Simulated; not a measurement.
# NaBr6YCs2, PBE: a self-consistent calculation at fixed positions

Program: an electronic-structure code (development build), plane waves with its own PAW datasets. The cell is strained, with displaced atoms. It was generated, and needn't be a real material.

## Input

Lengths are in Å, energies in eV and positions fractional. Keys for the starting density, mixing and convergence are left out.

```yaml
crystal:
  lattice:
    - [0.099801, 5.852608, 5.628855]
    - [5.78832, 0.101479, 5.627177]
    - [5.84801, 5.91062, 0.041789]
  atoms:
    - { symbol: Na, position: [0.471261, 0.499702, 0.536683] }
    - { symbol: Br, position: [0.752053, 0.236002, 0.229637] }
    - { symbol: Br, position: [0.243038, 0.741767, 0.241955] }
    - { symbol: Br, position: [0.230336, 0.760653, 0.7537] }
    - { symbol: Br, position: [0.750622, 0.244116, 0.747572] }
    - { symbol: Br, position: [0.242671, 0.267222, 0.756374] }
    - { symbol: Br, position: [0.746181, 0.77429, 0.23929] }
    - { symbol: "Y", position: [0.989477, 0.004306, 0.003595] }
    - { symbol: Cs, position: [0.242007, 0.255436, 0.264964] }
    - { symbol: Cs, position: [0.743216, 0.758164, 0.744669] }
kpoints:
  mp_grid: { grid: [3, 3, 3], shift: [0.0, 0.0, 0.5] }
magnetization:
  spin_polarized: false
scf:
  occupations: { method: methfessel_paxton, width: 0.1797 }
  lower_state_search: "off"
hamiltonian:
  pseudopotentials: { kind: paw }
  xc: pbe
basis:
  ecutwfc: 420
```

## Result

- Free energy: -33394.0063 eV per cell, -3339.4006 eV per atom (its zero depends on the PAW datasets)
- Energy extrapolated to zero smearing: -33394.0063 eV per cell
- Valence electrons: 80
- k-points at the start of the run: 14
- Spin: not polarised

Electrons near each atom are the smooth valence density's integral over a sphere (radii in Å: Na 1.40, Br 1.40, Y 1.40, Cs 1.40). The spheres may overlap, only waves up to 11 Å⁻¹ are summed, and the values aren't ionic charges.

| Atom | Electrons |
|---|---|
| Na 1 | 8.30 |
| Br 2 | 6.14 |
| Br 3 | 6.10 |
| Br 4 | 6.12 |
| Br 5 | 6.11 |
| Br 6 | 6.12 |
| Br 7 | 6.14 |
| Y 8 | 8.81 |
| Cs 9 | 6.67 |
| Cs 10 | 6.67 |

Long-wave Fourier components of the smooth valence density, as its integral over the cell times exp(-iG·r), in electrons:

| h k l | d, Å | Re | Im |
|---|---|---|---|
| 1 1 1 | 6.712 | 2.87 | 0.72 |
| 0 0 1 | 6.646 | 1.88 | 1.79 |
| 1 0 0 | 6.561 | 2.15 | -0.85 |
| 0 1 0 | 6.559 | 1.96 | -0.29 |
| 1 0 1 | 5.829 | 14.9 | 0.93 |
| 0 1 1 | 5.766 | 14.8 | -2.47 |
| 1 1 0 | 5.607 | 14.7 | 4.26 |
| 1 1 2 | 4.157 | 14.9 | -5.98 |
| 2 1 1 | 4.056 | 14.6 | 2.66 |
| 1 -1 0 | 4.044 | 14.5 | 4.08 |
| 1 2 1 | 4.034 | 15.0 | 0.92 |
| 0 1 -1 | 4.026 | 14.6 | 2.38 |
| 1 0 -1 | 4.006 | 14.1 | 4.00 |
| 2 1 2 | 3.535 | -2.24 | 1.13 |

This state isn't known to be the ground state.
